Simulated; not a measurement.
# Ru2S8Pr2Si2, a composed functional: a self-consistent calculation at fixed positions

Program: an electronic-structure code (development build), plane waves with its own PAW datasets. The cell is a known structure type with other elements put in, then strained and with its atoms displaced. It was generated, and needn't be a real material.

## Input

Lengths are in Å, energies in eV and positions fractional. Keys for the starting density, mixing and convergence are left out.

```yaml
crystal:
  lattice:
    - [6.180789, 0.206414, -0.098358]
    - [0.208649, 6.342969, 0.050682]
    - [-2.602701, -0.01912, 7.703536]
  atoms:
    - { symbol: Ru, position: [0.708069, 0.274442, 0.935809] }
    - { symbol: Ru, position: [0.292152, 0.756019, 0.052236] }
    - { symbol: S, position: [0.013129, 0.997119, 0.254088] }
    - { symbol: S, position: [0.972594, 0.489662, 0.751271] }
    - { symbol: S, position: [0.984153, 0.991799, 0.686943] }
    - { symbol: S, position: [0.003312, 0.48844, 0.262071] }
    - { symbol: Pr, position: [0.83761, 0.252477, 0.472875] }
    - { symbol: Pr, position: [0.233082, 0.725392, 0.550098] }
    - { symbol: Si, position: [0.209594, 0.253589, 0.294803] }
    - { symbol: Si, position: [0.803892, 0.717223, 0.690232] }
    - { symbol: S, position: [0.435249, 0.298452, 0.205436] }
    - { symbol: S, position: [0.601029, 0.798416, 0.826532] }
    - { symbol: S, position: [0.346853, 0.236236, 0.517229] }
    - { symbol: S, position: [0.64072, 0.741865, 0.44722] }
kpoints:
  mp_grid: { grid: [3, 3, 3], shift: [0.0, 0.5, 0.0] }
magnetization:
  spin_polarized: false
scf:
  occupations: { method: cold, width: 0.2417 }
  lower_state_search: standard
hamiltonian:
  pseudopotentials: { kind: paw }
  xc: { exchange: r2scan, correlation: pbesol }
basis:
  ecutwfc: 500
```

## Result

- Free energy: -34259.8842 eV per cell, -2447.1346 eV per atom (its zero depends on the PAW datasets)
- Energy extrapolated to zero smearing: -34259.7611 eV per cell
- Valence electrons: 114
- k-points at the start of the run: 14
- Spin: not polarised

Electrons near each atom are the smooth valence density's integral over a sphere (radii in Å: Ru 1.40, S 1.32, Pr 1.40, Si 1.40). The spheres may overlap, only waves up to 11 Å⁻¹ are summed, and the values aren't ionic charges.

| Atom | Electrons |
|---|---|
| Ru 1 | 14.48 |
| Ru 2 | 14.48 |
| S 3 | 5.57 |
| S 4 | 5.96 |
| S 5 | 5.79 |
| S 6 | 5.81 |
| Pr 7 | 10.65 |
| Pr 8 | 10.42 |
| Si 9 | 6.23 |
| Si 10 | 5.73 |
| S 11 | 5.78 |
| S 12 | 5.60 |
| S 13 | 5.93 |
| S 14 | 5.71 |

Long-wave Fourier components of the smooth valence density, as its integral over the cell times exp(-iG·r), in electrons:

| h k l | d, Å | Re | Im |
|---|---|---|---|
| 0 0 1 | 7.660 | -5.14 | 0.44 |
| 0 1 0 | 6.332 | -3.82 | -0.42 |
| 1 0 0 | 5.814 | 5.78 | 0.09 |
| 1 0 -1 | 5.629 | 1.48 | 1.08 |
| 0 1 1 | 4.924 | -6.97 | 2.26 |
| 0 1 -1 | 4.838 | 4.47 | 1.10 |
| 1 1 0 | 4.436 | 24.6 | -4.81 |
| 1 1 -1 | 4.322 | 11.6 | 0.41 |
| 1 -1 0 | 4.144 | -23.6 | 2.10 |
| 1 -1 -1 | 4.100 | -14.1 | -0.52 |
| 1 0 1 | 4.026 | -22.5 | 1.56 |
| 1 0 -2 | 3.845 | 10.0 | 1.02 |
| 0 0 2 | 3.830 | 15.1 | -0.12 |
| 1 1 1 | 3.488 | 12.6 | 0.60 |

This state isn't known to be the ground state.
